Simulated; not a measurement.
# S15Cu8Cd4Ge4, PBE: a self-consistent calculation at fixed positions

Program: an electronic-structure code (development build), plane waves with its own PAW datasets. The cell is a crystal's, with a point defect. It was generated, and needn't be a real material.

## Input

Lengths are in Å, energies in eV and positions fractional. Keys for the starting density, mixing and convergence are left out.

```yaml
crystal:
  lattice:
    - [7.687569, 0.007718, -0.006905]
    - [0.006577, 6.537685, -0.008413]
    - [-0.011308, -0.016168, 12.575721]
  atoms:
    - { symbol: S, position: [0.237717, 0.35389, 0.191357] }
    - { symbol: S, position: [0.221901, 0.357648, 0.668636] }
    - { symbol: S, position: [0.250944, 0.650572, 0.411014] }
    - { symbol: S, position: [0.241311, 0.628255, 0.939593] }
    - { symbol: S, position: [0.762516, 0.337929, 0.19749] }
    - { symbol: S, position: [0.802888, 0.350543, 0.691164] }
    - { symbol: S, position: [0.701901, 0.650492, 0.411676] }
    - { symbol: S, position: [0.752633, 0.618254, 0.936136] }
    - { symbol: S, position: [0.987528, 0.156489, 0.410291] }
    - { symbol: S, position: [0.996846, 0.200961, 0.919867] }
    - { symbol: S, position: [0.494191, 0.818625, 0.163195] }
    - { symbol: S, position: [0.472042, 0.803374, 0.690306] }
    - { symbol: Cu, position: [0.268065, 0.33288, 0.978134] }
    - { symbol: Cu, position: [0.26294, 0.333904, 0.487057] }
    - { symbol: Cu, position: [0.251282, 0.659962, 0.243616] }
    - { symbol: Cu, position: [0.272721, 0.64869, 0.739979] }
    - { symbol: Cu, position: [0.77243, 0.359577, 0.006424] }
    - { symbol: Cu, position: [0.764792, 0.355759, 0.501635] }
    - { symbol: Cu, position: [0.7616, 0.679194, 0.259108] }
    - { symbol: Cu, position: [0.759361, 0.637362, 0.755724] }
    - { symbol: S, position: [0.001838, 0.8829, 0.180469] }
    - { symbol: S, position: [0.520136, 0.115752, 0.451672] }
    - { symbol: S, position: [0.509928, 0.139352, 0.950757] }
    - { symbol: Cd, position: [0.968298, 0.829749, 0.496771] }
    - { symbol: Cd, position: [0.998802, 0.870642, 0.989589] }
    - { symbol: Cd, position: [0.50374, 0.147632, 0.258412] }
    - { symbol: Cd, position: [0.526648, 0.147779, 0.732107] }
    - { symbol: Ge, position: [0.967005, 0.204082, 0.269208] }
    - { symbol: Ge, position: [0.986543, 0.179718, 0.730727] }
    - { symbol: Ge, position: [0.46467, 0.835082, 0.481716] }
    - { symbol: Ge, position: [0.487523, 0.806396, 0.996952] }
kpoints:
  mp_grid: { grid: [3, 3, 2], shift: [0.0, 0.0, 0.0] }
magnetization:
  spin_polarized: false
scf:
  occupations: { method: fermi_dirac }
  lower_state_search: "off"
hamiltonian:
  pseudopotentials: { kind: paw }
  xc: pbe
total_charge: 1
basis:
  ecutwfc: 420
```

## Result

- Free energy: -116738.8903 eV per cell, -3765.7707 eV per atom (its zero depends on the PAW datasets)
- Energy extrapolated to zero smearing: -116738.7707 eV per cell
- Valence electrons: 377
- k-points at the start of the run: 10
- Spin: not polarised

Electrons near each atom are the smooth valence density's integral over a sphere (radii in Å: S 1.32, Cu 1.40, Cd 1.40, Ge 1.40). The spheres may overlap, only waves up to 11 Å⁻¹ are summed, and the values aren't ionic charges.

| Atom | Electrons |
|---|---|
| S 1 | 5.40 |
| S 2 | 5.48 |
| S 3 | 5.53 |
| S 4 | 5.59 |
| S 5 | 5.66 |
| S 6 | 6.02 |
| S 7 | 5.66 |
| S 8 | 5.72 |
| S 9 | 5.98 |
| S 10 | 5.47 |
| S 11 | 5.56 |
| S 12 | 5.66 |
| Cu 13 | 18.87 |
| Cu 14 | 18.52 |
| Cu 15 | 18.96 |
| Cu 16 | 19.02 |
| Cu 17 | 19.04 |
| Cu 18 | 18.48 |
| Cu 19 | 18.85 |
| Cu 20 | 18.65 |
| S 21 | 5.38 |
| S 22 | 5.76 |
| S 23 | 5.36 |
| Cd 24 | 18.64 |
| Cd 25 | 18.90 |
| Cd 26 | 18.81 |
| Cd 27 | 18.73 |
| Ge 28 | 14.02 |
| Ge 29 | 13.54 |
| Ge 30 | 13.51 |
| Ge 31 | 13.23 |

Long-wave Fourier components of the smooth valence density, as its integral over the cell times exp(-iG·r), in electrons:

| h k l | d, Å | Re | Im |
|---|---|---|---|
| 0 0 1 | 12.576 | -3.91 | -7.20 |
| 1 0 0 | 7.688 | -2.56 | 7.04 |
| 1 0 -1 | 6.564 | 2.16 | 0.93 |
| 1 0 1 | 6.554 | 3.29 | -5.09 |
| 0 1 0 | 6.538 | -22.9 | -5.02 |
| 0 0 2 | 6.288 | 1.44 | 14.4 |
| 0 1 -1 | 5.807 | -8.53 | 11.5 |
| 0 1 1 | 5.795 | 5.82 | -3.43 |
| 1 1 0 | 4.985 | -1.15 | 1.32 |
| 1 -1 0 | 4.975 | -11.0 | 0.10 |
| 1 0 -2 | 4.871 | 18.5 | -9.64 |
| 1 0 2 | 4.863 | 19.1 | -1.16 |
| 1 1 -1 | 4.639 | 0.94 | -4.00 |
| 1 1 1 | 4.629 | 11.5 | -2.29 |

This state isn't known to be the ground state.
